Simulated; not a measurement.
# Cr3AlB4, PBE: a self-consistent calculation at fixed positions

Program: an electronic-structure code (development build), plane waves with its own PAW datasets. The cell is disordered. It was generated, and needn't be a real material.

## Input

Lengths are in Å, energies in eV and positions fractional. Keys for the starting density, mixing and convergence are left out.

```yaml
crystal:
  lattice:
    - [3.668946, -0.107854, 0.994551]
    - [0.232471, 4.729921, -1.553996]
    - [-0.543247, -0.571106, 4.702638]
  atoms:
    - { symbol: Cr, position: [0.429801, 0.484632, 0.34339] }
    - { symbol: Cr, position: [0.128205, 0.617835, 0.877378] }
    - { symbol: Cr, position: [0.937663, 0.141453, 0.141585] }
    - { symbol: Al, position: [0.962659, 0.11214, 0.627368] }
    - { symbol: B, position: [0.596222, 0.767268, 0.11104] }
    - { symbol: B, position: [0.943621, 0.673496, 0.344525] }
    - { symbol: B, position: [0.492439, 0.105408, 0.466249] }
    - { symbol: B, position: [0.655965, 0.811243, 0.747069] }
kpoints:
  mp_grid: { grid: [5, 4, 4], shift: [0.0, 0.0, 0.0] }
magnetization:
  spin_polarized: false
scf:
  occupations: { method: fermi_dirac }
  lower_state_search: "off"
hamiltonian:
  pseudopotentials: { kind: paw }
  xc: pbe
basis:
  ecutwfc: 420
```

## Result

- Free energy: -11289.1795 eV per cell, -1411.1474 eV per atom (its zero depends on the PAW datasets)
- Energy extrapolated to zero smearing: -11289.0669 eV per cell
- Valence electrons: 57
- k-points at the start of the run: 42
- Spin: not polarised

Electrons near each atom are the smooth valence density's integral over a sphere (radii in Å: Cr 1.40, Al 1.40, B 1.15). The spheres may overlap, only waves up to 11 Å⁻¹ are summed, and the values aren't ionic charges.

| Atom | Electrons |
|---|---|
| Cr 1 | 14.03 |
| Cr 2 | 13.90 |
| Cr 3 | 13.96 |
| Al 4 | 3.21 |
| B 5 | 3.22 |
| B 6 | 3.11 |
| B 7 | 3.00 |
| B 8 | 3.04 |

Long-wave Fourier components of the smooth valence density, as its integral over the cell times exp(-iG·r), in electrons:

| h k l | d, Å | Re | Im |
|---|---|---|---|
| 0 1 0 | 4.508 | -9.85 | 1.40 |
| 0 0 1 | 4.272 | 6.39 | -10.8 |
| 0 1 -1 | 4.079 | 14.7 | 3.02 |
| 1 0 0 | 3.759 | 6.00 | -4.78 |
| 1 0 1 | 3.037 | 18.3 | 4.37 |
| 1 -1 1 | 2.963 | -1.35 | -8.29 |
| 1 1 0 | 2.889 | 12.0 | 9.72 |
| 1 -1 0 | 2.885 | 2.53 | 13.0 |
| 1 0 -1 | 2.647 | 9.54 | -3.98 |
| 0 1 1 | 2.600 | -6.33 | 0.76 |
| 1 1 -1 | 2.600 | 6.05 | 11.2 |
| 0 2 -1 | 2.470 | -5.02 | -5.49 |
| 0 1 -2 | 2.353 | 12.2 | 18.2 |
| 0 2 0 | 2.254 | 4.92 | -14.0 |

This state isn't known to be the ground state.
